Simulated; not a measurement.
# Au3In3La3, r2SCAN: a self-consistent calculation at fixed positions

Program: an electronic-structure code (development build), plane waves with its own PAW datasets. The cell is strained, with displaced atoms. It was generated, and needn't be a real material.

## Input

Lengths are in Å, energies in eV and positions fractional. Keys for the starting density, mixing and convergence are left out.

```yaml
crystal:
  lattice:
    - [7.81919, -0.120111, -0.226055]
    - [-4.013614, 6.816498, 0.048983]
    - [-0.126236, -0.041297, 4.182737]
  atoms:
    - { symbol: Au, position: [0.001454, 0.991212, 0.501911] }
    - { symbol: In, position: [0.255136, 0.002879, 0.993725] }
    - { symbol: In, position: [0.761653, 0.757785, 0.993782] }
    - { symbol: In, position: [0.999481, 0.248187, 0.994279] }
    - { symbol: Au, position: [0.332574, 0.675059, 0.994367] }
    - { symbol: Au, position: [0.674007, 0.338604, 0.995845] }
    - { symbol: La, position: [0.587445, 0.996345, 0.517551] }
    - { symbol: La, position: [0.401559, 0.406679, 0.489522] }
    - { symbol: La, position: [0.006588, 0.584373, 0.499596] }
kpoints:
  mp_grid: { grid: [3, 3, 4], shift: [0.5, 0.5, 0.5] }
magnetization:
  spin_polarized: false
scf:
  occupations: { method: fermi_dirac }
  lower_state_search: "off"
hamiltonian:
  pseudopotentials: { kind: paw }
  xc: r2scan
basis:
  ecutwfc: 500
```

## Result

- Free energy: -75127.5168 eV per cell, -8347.5019 eV per atom (its zero depends on the PAW datasets)
- Energy extrapolated to zero smearing: -75127.4623 eV per cell
- Valence electrons: 129
- k-points at the start of the run: 18
- Spin: not polarised

Electrons near each atom are the smooth valence density's integral over a sphere (radii in Å: Au 1.40, In 1.40, La 1.40). The spheres may overlap, only waves up to 11 Å⁻¹ are summed, and the values aren't ionic charges.

| Atom | Electrons |
|---|---|
| Au 1 | 18.00 |
| In 2 | 11.56 |
| In 3 | 11.55 |
| In 4 | 11.55 |
| Au 5 | 17.99 |
| Au 6 | 17.96 |
| La 7 | 8.21 |
| La 8 | 8.19 |
| La 9 | 8.22 |

Long-wave Fourier components of the smooth valence density, as its integral over the cell times exp(-iG·r), in electrons:

| h k l | d, Å | Re | Im |
|---|---|---|---|
| 1 -1 0 | 6.853 | 4.02 | -0.88 |
| 0 1 0 | 6.753 | 6.40 | 1.23 |
| 1 0 0 | 6.668 | 6.91 | -0.66 |
| 0 0 1 | 4.177 | 24.9 | 2.45 |
| 1 -2 0 | 3.954 | 26.9 | -6.92 |
| 2 -1 0 | 3.903 | 26.9 | 6.69 |
| 1 1 0 | 3.848 | 25.1 | -7.15 |
| 1 0 -1 | 3.641 | -13.6 | 1.09 |
| 1 -1 -1 | 3.635 | -15.1 | 0.57 |
| 0 1 -1 | 3.586 | -13.5 | -1.21 |
| 0 1 1 | 3.520 | -14.1 | 0.72 |
| 1 -1 1 | 3.502 | -15.6 | -0.90 |
| 1 0 1 | 3.446 | -14.0 | 0.77 |
| 2 -2 0 | 3.426 | 2.60 | -2.30 |

This state isn't known to be the ground state.
